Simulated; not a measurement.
# FeCdF3, r2SCAN +U: a self-consistent calculation at fixed positions

Program: an electronic-structure code (development build), plane waves with its own PAW datasets. The cell is a known structure type with other elements put in, at an estimated volume. It was generated, and needn't be a real material.

## Input

Lengths are in Å, energies in eV and positions fractional. Keys for the starting density, mixing and convergence are left out.

```yaml
crystal:
  lattice:
    - [3.925553, 0.0, 0.0]
    - [0.0, 3.925553, 0.0]
    - [0.0, 0.0, 3.925553]
  atoms:
    - { symbol: Fe, position: [0.0, 0.0, 0.0] }
    - { symbol: Cd, position: [0.5, 0.5, 0.5] }
    - { symbol: F, position: [0.5, 0.0, 0.0] }
    - { symbol: F, position: [0.0, 0.5, 0.0] }
    - { symbol: F, position: [0.0, 0.0, 0.5] }
kpoints:
  mp_grid: { grid: [5, 5, 5], shift: [0.5, 0.5, 0.5] }
magnetization:
  spin_polarized: false
scf:
  occupations: { method: fermi_dirac }
  lower_state_search: "off"
hamiltonian:
  pseudopotentials: { kind: paw }
  xc: r2scan
  hubbard:
    projectors: all-electron-ortho-atomic
    sites: [{ species: Fe, l: d, u: 6.51, j: 0.82 }]
basis:
  ecutwfc: 500
```

## Result

- Free energy: -15181.2040 eV per cell, -3036.2408 eV per atom (its zero depends on the PAW datasets)
- Energy extrapolated to zero smearing: -15181.1795 eV per cell
- Valence electrons: 57
- k-points at the start of the run: 10
- Spin: not polarised

Electrons near each atom are the smooth valence density's integral over a sphere (radii in Å: Fe 1.40, Cd 1.40, F 0.96). The spheres may overlap, only waves up to 11 Å⁻¹ are summed, and the values aren't ionic charges.

| Atom | Electrons |
|---|---|
| Fe 1 | 16.12 |
| Cd 2 | 18.45 |
| F 3 | 6.78 |
| F 4 | 6.78 |
| F 5 | 6.78 |

Eigenvalues of the Hubbard occupation matrices (for one spin):

- Fe 1 3d: 0.09 0.09 1.00 1.00 1.00

Long-wave Fourier components of the smooth valence density, as its integral over the cell times exp(-iG·r), in electrons:

| h k l | d, Å | Re | Im |
|---|---|---|---|
| 0 0 1 | 3.926 | 3.33 | 0.00 |
| 0 1 0 | 3.926 | 3.33 | 0.00 |
| 1 0 0 | 3.926 | 3.33 | 0.00 |
| 0 1 1 | 2.776 | 18.3 | 0.00 |
| 0 1 -1 | 2.776 | 18.3 | 0.00 |
| 1 0 1 | 2.776 | 18.3 | 0.00 |
| 1 0 -1 | 2.776 | 18.3 | 0.00 |
| 1 1 0 | 2.776 | 18.3 | 0.00 |
| 1 -1 0 | 2.776 | 18.3 | 0.00 |
| 1 1 1 | 2.266 | -14.8 | 0.00 |
| 1 1 -1 | 2.266 | -14.8 | 0.00 |
| 1 -1 1 | 2.266 | -14.8 | 0.00 |
| 1 -1 -1 | 2.266 | -14.8 | 0.00 |
| 0 0 2 | 1.963 | 29.1 | 0.00 |

This state isn't known to be the ground state.
